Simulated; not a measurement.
# Sm2Se8Mo2K2, PBE: a self-consistent calculation at fixed positions

Program: an electronic-structure code (development build), plane waves with its own PAW datasets. The cell is a known structure type with other elements put in, then strained and with its atoms displaced. It was generated, and needn't be a real material.

## Input

Lengths are in Å, energies in eV and positions fractional. Keys for the starting density, mixing and convergence are left out.

```yaml
crystal:
  lattice:
    - [6.785504, -0.034816, 0.028519]
    - [-0.035944, 7.100902, -0.009112]
    - [-2.771065, 0.003314, 8.638764]
  atoms:
    - { symbol: Sm, position: [0.271556, 0.295446, 0.447811] }
    - { symbol: Sm, position: [0.725907, 0.799319, 0.554242] }
    - { symbol: Se, position: [0.497008, 0.034025, 0.714781] }
    - { symbol: Se, position: [0.50587, 0.528385, 0.288525] }
    - { symbol: Se, position: [0.532195, 0.516527, 0.728319] }
    - { symbol: Se, position: [0.468746, 0.020424, 0.272065] }
    - { symbol: Mo, position: [0.285738, 0.764855, 0.683301] }
    - { symbol: Mo, position: [0.724167, 0.259733, 0.323086] }
    - { symbol: Se, position: [0.918017, 0.267113, 0.153742] }
    - { symbol: Se, position: [0.083496, 0.761544, 0.848726] }
    - { symbol: Se, position: [0.075354, 0.700174, 0.422363] }
    - { symbol: Se, position: [0.930451, 0.196392, 0.579326] }
    - { symbol: K, position: [0.745601, 0.788026, 0.055589] }
    - { symbol: K, position: [0.244656, 0.290962, 0.941999] }
kpoints:
  mp_grid: { grid: [3, 3, 2], shift: [0.0, 0.0, 0.0] }
magnetization:
  spin_polarized: false
scf:
  occupations: { method: fermi_dirac }
  lower_state_search: "off"
hamiltonian:
  pseudopotentials: { kind: paw }
  xc: pbe
basis:
  ecutwfc: 420
```

## Result

- Free energy: -73234.6728 eV per cell, -5231.0481 eV per atom (its zero depends on the PAW datasets)
- Energy extrapolated to zero smearing: -73233.8057 eV per cell
- Valence electrons: 206
- k-points at the start of the run: 10
- Spin: not polarised

Electrons near each atom are the smooth valence density's integral over a sphere (radii in Å: Sm 1.40, Se 1.40, Mo 1.40, K 1.40). The spheres may overlap, only waves up to 11 Å⁻¹ are summed, and the values aren't ionic charges.

| Atom | Electrons |
|---|---|
| Sm 1 | 13.68 |
| Sm 2 | 13.66 |
| Se 3 | 15.16 |
| Se 4 | 15.13 |
| Se 5 | 15.11 |
| Se 6 | 15.13 |
| Mo 7 | 12.86 |
| Mo 8 | 12.89 |
| Se 9 | 15.15 |
| Se 10 | 15.13 |
| Se 11 | 15.06 |
| Se 12 | 15.11 |
| K 13 | 7.80 |
| K 14 | 7.80 |

Long-wave Fourier components of the smooth valence density, as its integral over the cell times exp(-iG·r), in electrons:

| h k l | d, Å | Re | Im |
|---|---|---|---|
| 0 0 1 | 8.650 | -43.6 | 0.59 |
| 0 1 0 | 7.101 | 0.24 | -0.81 |
| 1 0 0 | 6.470 | -14.7 | -0.14 |
| 1 0 -1 | 6.145 | -10.9 | 0.48 |
| 0 1 -1 | 5.495 | 31.3 | -7.56 |
| 0 1 1 | 5.482 | -32.8 | 9.12 |
| 1 -1 0 | 4.807 | -9.41 | 5.84 |
| 1 1 0 | 4.758 | 8.86 | 4.66 |
| 1 -1 -1 | 4.665 | -4.12 | -11.1 |
| 1 1 -1 | 4.628 | 3.12 | -10.7 |
| 1 0 1 | 4.563 | 23.2 | -0.67 |
| 0 0 2 | 4.325 | -28.6 | 0.98 |
| 1 0 -2 | 4.233 | 23.4 | -0.29 |
| 1 -1 1 | 3.854 | 6.25 | -0.56 |

This state isn't known to be the ground state.
